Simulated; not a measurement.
# Si2Ag2Eu, PBE: a self-consistent calculation at fixed positions

Program: an electronic-structure code (development build), plane waves with its own PAW datasets. The cell is a known structure type with other elements put in, then strained and with its atoms displaced. It was generated, and needn't be a real material.

## Input

Lengths are in Å, energies in eV and positions fractional. Keys for the starting density, mixing and convergence are left out.

```yaml
crystal:
  lattice:
    - [0.011787, 4.476823, 0.071602]
    - [4.454575, 0.011787, 0.03291]
    - [2.193809, 2.158645, -5.321102]
  atoms:
    - { symbol: Si, position: [0.447569, 0.353969, 0.213769] }
    - { symbol: Si, position: [0.592284, 0.614424, 0.764579] }
    - { symbol: Ag, position: [0.698825, 0.231409, 0.518323] }
    - { symbol: Ag, position: [0.236949, 0.794425, 0.520059] }
    - { symbol: Eu, position: [0.053295, 0.007099, 0.010384] }
kpoints:
  mp_grid: { grid: [4, 4, 4], shift: [0.5, 0.5, 0.5] }
magnetization:
  spin_polarized: false
scf:
  occupations: { method: fermi_dirac }
  lower_state_search: "off"
hamiltonian:
  pseudopotentials: { kind: paw }
  xc: pbe
basis:
  ecutwfc: 420
```

## Result

- Free energy: -25213.7075 eV per cell, -5042.7415 eV per atom (its zero depends on the PAW datasets)
- Energy extrapolated to zero smearing: -25213.2602 eV per cell
- Valence electrons: 63
- k-points at the start of the run: 32
- Spin: not polarised

Electrons near each atom are the smooth valence density's integral over a sphere (radii in Å: Si 1.40, Ag 1.40, Eu 1.40). The spheres may overlap, only waves up to 11 Å⁻¹ are summed, and the values aren't ionic charges.

| Atom | Electrons |
|---|---|
| Si 1 | 3.33 |
| Si 2 | 3.35 |
| Ag 3 | 18.20 |
| Ag 4 | 18.18 |
| Eu 5 | 14.66 |

Long-wave Fourier components of the smooth valence density, as the integral over the cell of the density times exp(-iG·r), in electrons:

| h k l | d, Å | Re | Im |
|---|---|---|---|
| 0 0 1 | 5.371 | -18.2 | 3.13 |
| 1 0 0 | 4.178 | 4.18 | -4.30 |
| 0 1 0 | 4.136 | 15.2 | -1.33 |
| 0 1 1 | 4.093 | 2.65 | -0.68 |
| 1 0 1 | 4.085 | 12.5 | -4.27 |
| 1 1 1 | 3.165 | -13.4 | -4.21 |
| 1 -1 0 | 3.149 | -13.2 | -10.7 |
| 1 0 -1 | 2.840 | 11.9 | -1.64 |
| 0 1 -1 | 2.811 | 5.51 | 0.04 |
| 0 1 2 | 2.771 | 14.1 | -2.97 |
| 1 1 0 | 2.767 | 31.0 | -0.62 |
| 1 0 2 | 2.753 | 5.96 | -3.86 |
| 1 -1 -1 | 2.731 | 30.7 | 6.99 |
| 1 -1 1 | 2.702 | 30.7 | 0.77 |

This state isn't known to be the ground state. Spin polarisation was switched off, and a magnetic state may lie much lower.
